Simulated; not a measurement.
# Ce2Si2O8, PBE: a self-consistent calculation at fixed positions

Program: an electronic-structure code (development build), plane waves with its own PAW datasets. The cell matches entry 9012497 of the Crystallography Open Database, at 0.984 times its volume per atom.

## Input

Lengths are in Å, energies in eV and positions fractional. Keys for the starting density, mixing and convergence are left out.

```yaml
crystal:
  lattice:
    - [-3.459725, 3.459725, 3.081196]
    - [3.459725, -3.459725, 3.081196]
    - [3.459725, 3.459725, -3.081196]
  atoms:
    - { symbol: Ce, position: [0.875, 0.125, 0.75] }
    - { symbol: Ce, position: [0.125, 0.875, 0.25] }
    - { symbol: Si, position: [0.375, 0.625, 0.75] }
    - { symbol: Si, position: [0.625, 0.375, 0.25] }
    - { symbol: O, position: [0.2691, 0.1989, 0.0702] }
    - { symbol: O, position: [0.1989, 0.6287, 0.9298] }
    - { symbol: O, position: [0.6287, 0.1989, 0.4298] }
    - { symbol: O, position: [0.1989, 0.2691, 0.5702] }
    - { symbol: O, position: [0.7309, 0.8011, 0.9298] }
    - { symbol: O, position: [0.8011, 0.7309, 0.4298] }
    - { symbol: O, position: [0.3713, 0.8011, 0.5702] }
    - { symbol: O, position: [0.8011, 0.3713, 0.0702] }
kpoints:
  mp_grid: { grid: [4, 4, 4], shift: [0.5, 0.5, 0.5] }
magnetization:
  spin_polarized: false
scf:
  occupations: { method: fermi_dirac }
  lower_state_search: "off"
hamiltonian:
  pseudopotentials: { kind: paw }
  xc: pbe
basis:
  ecutwfc: 420
```

## Result

- Free energy: -18979.0931 eV per cell, -1581.5911 eV per atom (its zero depends on the PAW datasets)
- Energy extrapolated to zero smearing: -18979.0929 eV per cell
- Valence electrons: 80
- k-points at the start of the run: 11
- Spin: not polarised

Electrons near each atom are the smooth valence density's integral over a sphere (radii in Å: Ce 1.40, Si 1.40, O 0.95). The spheres may overlap, only waves up to 11 Å⁻¹ are summed, and the values aren't ionic charges.

| Atom | Electrons |
|---|---|
| Ce 1 | 9.48 |
| Ce 2 | 9.48 |
| Si 3 | 6.88 |
| Si 4 | 6.88 |
| O 5 | 5.84 |
| O 6 | 5.84 |
| O 7 | 5.84 |
| O 8 | 5.84 |
| O 9 | 5.84 |
| O 10 | 5.84 |
| O 11 | 5.84 |
| O 12 | 5.84 |

Long-wave Fourier components of the smooth valence density, as its integral over the cell times exp(-iG·r), in electrons:

| h k l | d, Å | Re | Im |
|---|---|---|---|
| 1 0 -1 | 4.602 | 5.83 | 0.00 |
| 0 1 0 | 4.602 | 5.83 | 0.00 |
| 0 1 -1 | 4.602 | -5.83 | 0.00 |
| 1 0 0 | 4.602 | 5.83 | 0.00 |
| 1 -1 -1 | 3.460 | 20.9 | 0.00 |
| 1 -1 1 | 3.460 | -20.9 | 0.00 |
| 1 0 -2 | 2.765 | 5.87 | 0.00 |
| 1 -2 0 | 2.765 | 5.87 | 0.00 |
| 2 -1 -1 | 2.765 | -5.87 | 0.00 |
| 0 1 1 | 2.765 | -5.87 | 0.00 |
| 0 1 -2 | 2.765 | 5.87 | 0.00 |
| 1 0 1 | 2.765 | 5.87 | 0.00 |
| 1 -2 1 | 2.765 | 5.87 | 0.00 |
| 2 -1 0 | 2.765 | 5.87 | 0.00 |

This state isn't known to be the ground state.
